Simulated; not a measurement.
# Bi2P2O8, PBE: a self-consistent calculation at fixed positions

Program: an electronic-structure code (development build), plane waves with its own PAW datasets. The cell is strained, with displaced atoms. It was generated, and needn't be a real material.

## Input

Lengths are in Å, energies in eV and positions fractional. Keys for the starting density, mixing and convergence are left out.

```yaml
crystal:
  lattice:
    - [4.792269, -0.000289, -0.040967]
    - [-0.000419, 6.961694, 0.004214]
    - [-0.542937, 0.002819, 4.620806]
  atoms:
    - { symbol: Bi, position: [0.131844, 0.255162, 0.175105] }
    - { symbol: Bi, position: [0.859532, 0.76389, 0.826643] }
    - { symbol: P, position: [0.366728, 0.749992, 0.313029] }
    - { symbol: P, position: [0.62635, 0.258685, 0.697775] }
    - { symbol: O, position: [0.668853, 0.754299, 0.224624] }
    - { symbol: O, position: [0.323728, 0.25268, 0.760291] }
    - { symbol: O, position: [0.590829, 0.237693, 0.36376] }
    - { symbol: O, position: [0.396664, 0.744226, 0.637074] }
    - { symbol: O, position: [0.211799, 0.582365, 0.183095] }
    - { symbol: O, position: [0.797921, 0.085919, 0.826938] }
    - { symbol: O, position: [0.787073, 0.41752, 0.828282] }
    - { symbol: O, position: [0.205004, 0.931188, 0.174382] }
kpoints:
  mp_grid: { grid: [4, 3, 4], shift: [0.5, 0.0, 0.5] }
magnetization:
  spin_polarized: false
scf:
  occupations: { method: fermi_dirac }
  lower_state_search: "off"
hamiltonian:
  pseudopotentials: { kind: paw }
  xc: pbe
basis:
  ecutwfc: 420
```

## Result

- Free energy: -30846.1611 eV per cell, -2570.5134 eV per atom (its zero depends on the PAW datasets)
- Energy extrapolated to zero smearing: -30846.1611 eV per cell
- Valence electrons: 88
- k-points at the start of the run: 24
- Spin: not polarised

Electrons near each atom are the smooth valence density's integral over a sphere (radii in Å: Bi 1.40, P 1.39, O 0.95). The spheres may overlap, only waves up to 11 Å⁻¹ are summed, and the values aren't ionic charges.

| Atom | Electrons |
|---|---|
| Bi 1 | 12.63 |
| Bi 2 | 12.62 |
| P 3 | 10.16 |
| P 4 | 10.50 |
| O 5 | 5.91 |
| O 6 | 5.93 |
| O 7 | 5.89 |
| O 8 | 5.94 |
| O 9 | 6.00 |
| O 10 | 5.94 |
| O 11 | 6.03 |
| O 12 | 5.89 |

Long-wave Fourier components of the smooth valence density, as its integral over the cell times exp(-iG·r), in electrons:

| h k l | d, Å | Re | Im |
|---|---|---|---|
| 0 1 0 | 6.962 | 0.95 | -0.61 |
| 1 0 0 | 4.755 | 2.00 | -0.18 |
| 0 0 1 | 4.616 | 11.7 | -0.12 |
| 1 1 0 | 3.926 | -4.12 | 0.56 |
| 1 -1 0 | 3.926 | 5.55 | 1.54 |
| 0 1 1 | 3.849 | -1.18 | 0.16 |
| 0 1 -1 | 3.845 | 2.00 | -0.11 |
| 1 0 -1 | 3.541 | 32.5 | 1.38 |
| 0 2 0 | 3.481 | -30.7 | 1.06 |
| 1 -1 -1 | 3.157 | -0.79 | -0.55 |
| 1 1 -1 | 3.155 | 1.81 | -1.96 |
| 1 0 1 | 3.122 | -4.60 | 1.08 |
| 1 1 1 | 2.850 | -12.9 | 0.49 |
| 1 -1 1 | 2.848 | 13.7 | 1.20 |

This state isn't known to be the ground state.
